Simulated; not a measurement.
# Si2Ho4As4, r2SCAN: a self-consistent calculation at fixed positions

Program: an electronic-structure code (development build), plane waves with its own PAW datasets. The cell is a known structure type with other elements put in, at an estimated volume. It was generated, and needn't be a real material.

## Input

Lengths are in Å, energies in eV and positions fractional. Keys for the starting density, mixing and convergence are left out.

```yaml
crystal:
  lattice:
    - [4.158463, 0.0, 0.0]
    - [-2.079231, 3.601337, 0.0]
    - [0.0, 0.0, 13.992555]
  atoms:
    - { symbol: Si, position: [0.0, 0.0, 0.25] }
    - { symbol: Si, position: [0.0, 0.0, 0.75] }
    - { symbol: Ho, position: [0.3333, 0.6667, 0.61764] }
    - { symbol: Ho, position: [0.6666, 0.3333, 0.11764] }
    - { symbol: Ho, position: [0.3333, 0.6667, 0.88236] }
    - { symbol: Ho, position: [0.6667, 0.3334, 0.38236] }
    - { symbol: As, position: [0.0, 0.0, 0.0] }
    - { symbol: As, position: [0.0, 0.0, 0.5] }
    - { symbol: As, position: [0.3333, 0.6667, 0.25] }
    - { symbol: As, position: [0.6666, 0.3333, 0.75] }
kpoints:
  mp_grid: { grid: [5, 5, 2], shift: [0.0, 0.0, 0.5] }
magnetization:
  spin_polarized: false
scf:
  occupations: { method: fermi_dirac }
  lower_state_search: standard
hamiltonian:
  pseudopotentials: { kind: paw }
  xc: r2scan
basis:
  ecutwfc: 500
```

## Result

- Free energy: -66057.6940 eV per cell, -6605.7694 eV per atom (its zero depends on the PAW datasets)
- Valence electrons: 152
- Spin: not polarised

Electrons near each atom are the smooth valence density's integral over a sphere (radii in Å: Si 1.40, Ho 1.40, As 1.40). The spheres may overlap, only waves up to 11 Å⁻¹ are summed, and the values aren't ionic charges.

| Atom | Electrons |
|---|---|
| Si 1 | 3.58 |
| Si 2 | 3.58 |
| Ho 3 | 18.97 |
| Ho 4 | 18.97 |
| Ho 5 | 18.97 |
| Ho 6 | 18.97 |
| As 7 | 14.25 |
| As 8 | 14.25 |
| As 9 | 14.47 |
| As 10 | 14.47 |

Long-wave Fourier components of the smooth valence density, as its integral over the cell times exp(-iG·r), in electrons:

| h k l | d, Å | Re | Im |
|---|---|---|---|
| 0 0 2 | 6.996 | 0.90 | 0.00 |
| 0 1 0 | 3.601 | -15.5 | 0.00 |
| 1 0 0 | 3.601 | -15.5 | -0.01 |
| 1 -1 0 | 3.601 | -15.5 | -0.01 |
| 0 0 4 | 3.498 | -11.1 | -0.04 |
| 0 1 1 | 3.488 | -15.6 | -0.01 |
| 0 1 -1 | 3.488 | 15.7 | -0.02 |
| 1 0 1 | 3.488 | 15.6 | 0.01 |
| 1 0 -1 | 3.488 | -15.7 | 0.01 |
| 1 -1 1 | 3.488 | -15.6 | -0.02 |
| 1 -1 -1 | 3.488 | 15.6 | -0.01 |
| 0 1 2 | 3.202 | 26.5 | -0.01 |
| 0 1 -2 | 3.202 | 26.5 | 0.01 |
| 1 0 2 | 3.202 | 26.5 | 0.01 |

This state isn't known to be the ground state.
